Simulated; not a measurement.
# S8Ga2In2Cd2, r2SCAN: a self-consistent calculation at fixed positions

Program: an electronic-structure code (development build), plane waves with its own PAW datasets. The cell is a slab in vacuum. It was generated, and needn't be a real material.

## Input

Lengths are in Å, energies in eV and positions fractional. Keys for the starting density, mixing and convergence are left out.

```yaml
crystal:
  lattice:
    - [13.121698, 0.0, 0.0]
    - [0.572916, 3.839874, 0.0]
    - [0.0, 0.0, 22.53288758]
  atoms:
    - { symbol: S, position: [0.29552, 0.747232, 0.43767841] }
    - { symbol: S, position: [0.231357, 0.290856, 0.56981738] }
    - { symbol: S, position: [0.03374, 0.355663, 0.44277069] }
    - { symbol: S, position: [0.990102, 0.92084, 0.59907866] }
    - { symbol: Ga, position: [0.238659, 0.231833, 0.47076867] }
    - { symbol: Ga, position: [0.167991, 0.813613, 0.6227736] }
    - { symbol: In, position: [0.785579, 0.520878, 0.41282163] }
    - { symbol: In, position: [0.726147, 0.021783, 0.55134362] }
    - { symbol: Cd, position: [0.500773, 0.633756, 0.47881003] }
    - { symbol: Cd, position: [0.413678, 0.128693, 0.60300328] }
    - { symbol: S, position: [0.861516, 0.949679, 0.46469336] }
    - { symbol: S, position: [0.780399, 0.492357, 0.61534435] }
    - { symbol: S, position: [0.619367, 0.636781, 0.3772264] }
    - { symbol: S, position: [0.534267, 0.109108, 0.52437192] }
kpoints:
  mp_grid: { grid: [2, 5, 1], shift: [0.5, 0.5, 0.0] }
magnetization:
  spin_polarized: false
scf:
  occupations: { method: fermi_dirac, width: 0.0567 }
  lower_state_search: "off"
hamiltonian:
  pseudopotentials: { kind: paw }
  xc: r2scan
efield:
  axis: 3
  dipole_correction: true
basis:
  ecutwfc: 500
```

## Result

- Free energy: -42585.7000 eV per cell, -3041.8357 eV per atom (its zero depends on the PAW datasets)
- Energy extrapolated to zero smearing: -42585.6308 eV per cell
- Valence electrons: 140
- k-points at the start of the run: 5
- Spin: not polarised

Electrons near each atom are the smooth valence density's integral over a sphere (radii in Å: S 1.32, Ga 1.40, In 1.40, Cd 1.40). The spheres may overlap, only waves up to 11 Å⁻¹ are summed, and the values aren't ionic charges.

| Atom | Electrons |
|---|---|
| S 1 | 5.47 |
| S 2 | 5.47 |
| S 3 | 4.94 |
| S 4 | 4.96 |
| Ga 5 | 12.31 |
| Ga 6 | 11.85 |
| In 7 | 11.53 |
| In 8 | 11.41 |
| Cd 9 | 18.99 |
| Cd 10 | 18.72 |
| S 11 | 5.29 |
| S 12 | 5.17 |
| S 13 | 5.23 |
| S 14 | 5.73 |

Long-wave Fourier components of the smooth valence density, as its integral over the cell times exp(-iG·r), in electrons:

| h k l | d, Å | Re | Im |
|---|---|---|---|
| 0 0 1 | 22.533 | -122 | 14.3 |
| 1 0 0 | 12.978 | -22.6 | -5.81 |
| 0 0 2 | 11.266 | 76.3 | -19.1 |
| 1 0 1 | 11.246 | 34.4 | 3.75 |
| 1 0 -1 | 11.246 | 8.37 | 5.55 |
| 1 0 2 | 8.508 | -36.3 | 1.13 |
| 1 0 -2 | 8.508 | -0.49 | -4.81 |
| 0 0 3 | 7.511 | -24.6 | 10.7 |
| 1 0 3 | 6.501 | 26.0 | -6.65 |
| 1 0 -3 | 6.501 | 3.27 | 4.74 |
| 2 0 0 | 6.489 | -11.8 | 5.03 |
| 2 0 1 | 6.236 | 6.54 | -4.23 |
| 2 0 -1 | 6.236 | 11.6 | -5.72 |
| 0 0 4 | 5.633 | -12.6 | 7.08 |

This state isn't known to be the ground state.
